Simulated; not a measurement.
# Pb4Zn2F2Cl2, r2SCAN: a self-consistent calculation at fixed positions

Program: an electronic-structure code (development build), plane waves with its own PAW datasets. The cell is a known structure type with other elements put in, then strained and with its atoms displaced. It was generated, and needn't be a real material.

## Input

Lengths are in Å, energies in eV and positions fractional. Keys for the starting density, mixing and convergence are left out.

```yaml
crystal:
  lattice:
    - [-5.709117, -0.018098, 0.009605]
    - [-0.018113, -5.948858, -0.277986]
    - [-0.001469, 3.278802, 6.602693]
  atoms:
    - { symbol: Pb, position: [0.761954, 0.903969, 0.29878] }
    - { symbol: Pb, position: [0.221146, 0.389374, 0.28307] }
    - { symbol: Pb, position: [0.766872, 0.593603, 0.705578] }
    - { symbol: Pb, position: [0.230924, 0.097597, 0.704093] }
    - { symbol: Zn, position: [0.993506, 0.253042, 0.504158] }
    - { symbol: Zn, position: [0.99994, 0.755525, 0.502421] }
    - { symbol: F, position: [0.504682, 0.258079, 0.507079] }
    - { symbol: F, position: [0.505071, 0.737369, 0.493962] }
    - { symbol: Cl, position: [0.767189, 0.235627, 0.997621] }
    - { symbol: Cl, position: [0.235399, 0.748259, 0.996769] }
kpoints:
  mp_grid: { grid: [3, 4, 3], shift: [0.5, 0.0, 0.0] }
magnetization:
  spin_polarized: false
scf:
  occupations: { method: cold, width: 0.0487 }
  lower_state_search: "off"
hamiltonian:
  pseudopotentials: { kind: paw }
  xc: r2scan
basis:
  ecutwfc: 500
```

## Result

- Free energy: -58118.5483 eV per cell, -5811.8548 eV per atom (its zero depends on the PAW datasets)
- Energy extrapolated to zero smearing: -58118.5477 eV per cell
- Valence electrons: 108
- k-points at the start of the run: 19
- Spin: not polarised

Electrons near each atom are the smooth valence density's integral over a sphere (radii in Å: Pb 1.40, Zn 1.40, F 0.96, Cl 1.28). The spheres may overlap, only waves up to 11 Å⁻¹ are summed, and the values aren't ionic charges.

| Atom | Electrons |
|---|---|
| Pb 1 | 12.08 |
| Pb 2 | 12.06 |
| Pb 3 | 12.12 |
| Pb 4 | 12.10 |
| Zn 5 | 12.07 |
| Zn 6 | 11.98 |
| F 7 | 6.71 |
| F 8 | 6.69 |
| Cl 9 | 6.16 |
| Cl 10 | 6.16 |

Long-wave Fourier components of the smooth valence density, as its integral over the cell times exp(-iG·r), in electrons:

| h k l | d, Å | Re | Im |
|---|---|---|---|
| 0 0 1 | 6.442 | -35.5 | 0.57 |
| 1 0 0 | 5.709 | 14.9 | 0.99 |
| 0 1 -1 | 5.589 | 0.23 | 0.25 |
| 0 1 0 | 5.204 | 0.21 | -1.01 |
| 1 0 1 | 4.281 | -7.81 | -1.60 |
| 1 0 -1 | 4.265 | -7.51 | -1.75 |
| 1 1 -1 | 4.003 | -14.1 | -0.63 |
| 1 -1 1 | 3.985 | 14.3 | 0.84 |
| 1 1 0 | 3.860 | -11.3 | -0.97 |
| 1 -1 0 | 3.832 | 12.0 | 0.69 |
| 0 1 -2 | 3.644 | 2.17 | -0.19 |
| 0 1 1 | 3.333 | 0.17 | -0.57 |
| 0 0 2 | 3.221 | 9.27 | -1.29 |
| 1 1 -2 | 3.073 | 36.0 | 0.84 |

This state isn't known to be the ground state.
